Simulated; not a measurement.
# O2CNH5, a composed functional: a self-consistent calculation at fixed positions

Program: an electronic-structure code (development build), plane waves with its own PAW datasets. The system is an isolated atom, molecule or cluster in a periodic box.

## Input

Lengths are in Å, energies in eV and positions fractional. Keys for the starting density, mixing and convergence are left out.

```yaml
crystal:
  lattice:
    - [11.819035, 0.0, 0.0]
    - [0.0, 11.109519, 0.0]
    - [0.0, 0.0, 11.078264]
  atoms:
    - { symbol: O, position: [0.438652131, 0.540374017, 0.450197764] }
    - { symbol: C, position: [0.531286989, 0.457280727, 0.480368908] }
    - { symbol: O, position: [0.630797462, 0.526108207, 0.515590933] }
    - { symbol: "N", position: [0.39556136, 0.577535645, 0.559167661] }
    - { symbol: H, position: [0.507165274, 0.392781856, 0.542332478] }
    - { symbol: H, position: [0.550539136, 0.412990248, 0.393890003] }
    - { symbol: H, position: [0.621865236, 0.523678364, 0.604662737] }
    - { symbol: H, position: [0.459557101, 0.607218144, 0.604368564] }
    - { symbol: H, position: [0.369202538, 0.496706746, 0.606109997] }
kpoints:
  mp_grid: { grid: [1, 1, 1], shift: [0, 0, 0] }
magnetization:
  spin_polarized: false
scf:
  occupations: { method: fixed }
hamiltonian:
  pseudopotentials: { kind: paw }
  xc:
    exchange: hjs_pbesol
    correlation: pbesol
    exx: { coeff: 0.313, omega: 0.263 }
basis:
  ecutwfc: 420
```

## Result

- Free energy: -1831.0602 eV per cell, -203.4511 eV per atom (its zero depends on the PAW datasets)
- Valence electrons: 26
- k-points at the start of the run: 1
- Spin: not polarised

Electrons near each atom are the smooth valence density's integral over a sphere (radii in Å: O 0.95, C 1.06, N 1.02, H 0.66). The spheres may overlap, only waves up to 11 Å⁻¹ are summed, and the values aren't ionic charges.

| Atom | Electrons |
|---|---|
| O 1 | 5.96 |
| C 2 | 4.80 |
| O 3 | 5.91 |
| N 4 | 5.58 |
| H 5 | 0.97 |
| H 6 | 0.88 |
| H 7 | 1.00 |
| H 8 | 1.09 |
| H 9 | 0.87 |

Long-wave Fourier components of the smooth valence density, as its integral over the cell times exp(-iG·r), in electrons:

| h k l | d, Å | Re | Im |
|---|---|---|---|
| 1 0 0 | 11.819 | -21.1 | -0.13 |
| 0 1 0 | 11.110 | -23.6 | 3.54 |
| 0 0 1 | 11.078 | -23.8 | 1.22 |
| 1 1 0 | 8.095 | 20.9 | -2.74 |
| 1 -1 0 | 8.095 | 17.5 | 2.28 |
| 1 0 1 | 8.083 | 19.7 | -0.70 |
| 1 0 -1 | 8.083 | 18.9 | 0.30 |
| 0 1 1 | 7.845 | 20.6 | -4.16 |
| 0 1 -1 | 7.845 | 22.8 | -2.25 |
| 1 1 1 | 6.536 | -18.4 | 3.30 |
| 1 1 -1 | 6.536 | -19.6 | 2.23 |
| 1 -1 1 | 6.536 | -17.1 | -1.65 |
| 1 -1 -1 | 6.536 | -15.0 | -1.83 |
| 2 0 0 | 5.910 | 9.88 | 1.33 |

This state isn't known to be the ground state.
